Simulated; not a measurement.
# PrCuGa3, a composed functional: a self-consistent calculation at fixed positions

Program: an electronic-structure code (development build), plane waves with its own PAW datasets. The cell is a slab in vacuum. It was generated, and needn't be a real material.

## Input

Lengths are in Å, energies in eV and positions fractional. Keys for the starting density, mixing and convergence are left out.

```yaml
crystal:
  lattice:
    - [5.926163, 0.0, 0.0]
    - [1.453675, 3.857344, 0.0]
    - [0.0, 0.0, 13.800976]
  atoms:
    - { symbol: Pr, position: [0.842553, 0.133551, 0.143925] }
    - { symbol: Cu, position: [0.184136, 0.354768, 0.249445] }
    - { symbol: Ga, position: [0.453791, 0.769077, 0.226995] }
    - { symbol: Ga, position: [0.258288, 0.346312, 0.066354] }
    - { symbol: Ga, position: [0.494972, 0.793572, 0.03187] }
kpoints:
  mp_grid: { grid: [3, 5, 1], shift: [0.5, 0.5, 0.0] }
magnetization:
  spin_polarized: false
scf:
  occupations: { method: gaussian, width: 0.1136 }
  lower_state_search: "off"
hamiltonian:
  pseudopotentials: { kind: paw }
  xc:
    exchange: { pbe: { weight: 1.0, kappa: 1.179, mu: 0.1478 } }
    correlation: pbesol
basis:
  ecutwfc: 420
```

## Result

- Free energy: -24741.1128 eV per cell, -4948.2226 eV per atom (its zero depends on the PAW datasets)
- Energy extrapolated to zero smearing: -24741.0399 eV per cell
- Valence electrons: 71
- k-points at the start of the run: 8
- Spin: not polarised

Electrons near each atom are the smooth valence density's integral over a sphere (radii in Å: Pr 1.40, Cu 1.40, Ga 1.40). The spheres may overlap, only waves up to 11 Å⁻¹ are summed, and the values aren't ionic charges.

| Atom | Electrons |
|---|---|
| Pr 1 | 10.34 |
| Cu 2 | 18.37 |
| Ga 3 | 11.92 |
| Ga 4 | 12.09 |
| Ga 5 | 12.03 |

Long-wave Fourier components of the smooth valence density, as its integral over the cell times exp(-iG·r), in electrons:

| h k l | d, Å | Re | Im |
|---|---|---|---|
| 0 0 1 | 13.801 | 33.6 | -48.7 |
| 0 0 2 | 6.901 | -12.9 | -27.5 |
| 1 0 0 | 5.545 | -10.7 | -22.9 |
| 1 0 1 | 5.146 | -27.3 | -4.10 |
| 1 0 -1 | 5.146 | 7.52 | -8.55 |
| 0 0 3 | 4.600 | -0.38 | 6.41 |
| 1 0 2 | 4.323 | -10.4 | 12.0 |
| 1 0 -2 | 4.323 | -5.83 | 5.92 |
| 1 1 0 | 3.870 | -17.1 | -8.89 |
| 0 1 0 | 3.857 | -6.76 | -6.63 |
| 1 1 1 | 3.727 | -9.92 | 7.12 |
| 1 1 -1 | 3.727 | -0.44 | -16.6 |
| 0 1 1 | 3.715 | -7.79 | 6.53 |
| 0 1 -1 | 3.715 | 8.64 | -6.58 |

This state isn't known to be the ground state.
